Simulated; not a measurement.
# Os2Bi2As2O10, a composed functional: a self-consistent calculation at fixed positions

Program: an electronic-structure code (development build), plane waves with its own PAW datasets. The cell is a known structure type with other elements put in, at an estimated volume. It was generated, and needn't be a real material.

## Input

Lengths are in Å, energies in eV and positions fractional. Keys for the starting density, mixing and convergence are left out.

```yaml
crystal:
  lattice:
    - [6.699188, 0.0, 0.0]
    - [-2.460008, 6.35611, 0.0]
    - [-0.492437, -1.886665, 4.846425]
  atoms:
    - { symbol: Os, position: [0.3634, 0.7345, 0.8307] }
    - { symbol: Os, position: [0.6366, 0.2655, 0.1693] }
    - { symbol: Bi, position: [0.23608, 0.96812, 0.40945] }
    - { symbol: Bi, position: [0.76392, 0.03188, 0.59055] }
    - { symbol: As, position: [0.1864, 0.3875, 0.1578] }
    - { symbol: As, position: [0.8136, 0.6125, 0.8422] }
    - { symbol: O, position: [0.501, 0.05, 0.77] }
    - { symbol: O, position: [0.499, 0.95, 0.23] }
    - { symbol: O, position: [0.228, 0.628, 0.416] }
    - { symbol: O, position: [0.772, 0.372, 0.584] }
    - { symbol: O, position: [0.235, 0.423, 0.864] }
    - { symbol: O, position: [0.765, 0.577, 0.136] }
    - { symbol: O, position: [0.917, 0.202, 0.084] }
    - { symbol: O, position: [0.083, 0.798, 0.916] }
    - { symbol: O, position: [0.347, 0.275, 0.268] }
    - { symbol: O, position: [0.653, 0.725, 0.732] }
kpoints:
  mp_grid: { grid: [3, 3, 4], shift: [0.0, 0.0, 0.5] }
magnetization:
  spin_polarized: false
scf:
  occupations: { method: fermi_dirac, width: 0.0289 }
  lower_state_search: "off"
hamiltonian:
  pseudopotentials: { kind: paw }
  xc: { exchange: rpw86, correlation: lda }
basis:
  ecutwfc: 420
```

## Result

- Free energy: -63904.8231 eV per cell, -3994.0514 eV per atom (its zero depends on the PAW datasets)
- Energy extrapolated to zero smearing: -63904.8227 eV per cell
- Valence electrons: 152
- k-points at the start of the run: 18
- Spin: not polarised

Electrons near each atom are the smooth valence density's integral over a sphere (radii in Å: Os 1.40, Bi 1.40, As 1.40, O 0.95). The spheres may overlap, only waves up to 11 Å⁻¹ are summed, and the values aren't ionic charges.

| Atom | Electrons |
|---|---|
| Os 1 | 15.11 |
| Os 2 | 15.11 |
| Bi 3 | 12.79 |
| Bi 4 | 12.79 |
| As 5 | 16.84 |
| As 6 | 16.84 |
| O 7 | 5.84 |
| O 8 | 5.84 |
| O 9 | 5.90 |
| O 10 | 5.90 |
| O 11 | 5.85 |
| O 12 | 5.85 |
| O 13 | 5.84 |
| O 14 | 5.84 |
| O 15 | 5.90 |
| O 16 | 5.90 |

Long-wave Fourier components of the smooth valence density, as its integral over the cell times exp(-iG·r), in electrons:

| h k l | d, Å | Re | Im |
|---|---|---|---|
| 1 0 0 | 6.082 | -10.9 | 0.00 |
| 0 1 0 | 5.923 | -4.09 | 0.00 |
| 1 -1 0 | 5.526 | -20.9 | 0.00 |
| 0 0 1 | 4.846 | 14.1 | 0.00 |
| 0 1 -1 | 4.673 | 12.2 | 0.00 |
| 1 0 -1 | 4.300 | 19.2 | 0.00 |
| 1 -1 1 | 3.905 | -3.63 | 0.00 |
| 1 1 0 | 3.573 | -5.25 | 0.00 |
| 1 1 -1 | 3.534 | -16.8 | 0.00 |
| 1 -1 -1 | 3.429 | 9.55 | 0.00 |
| 1 0 1 | 3.427 | -12.6 | 0.00 |
| 2 -1 0 | 3.314 | 31.2 | 0.00 |
| 1 -2 0 | 3.236 | -19.4 | 0.00 |
| 0 1 1 | 3.222 | -49.7 | 0.00 |

This state isn't known to be the ground state.
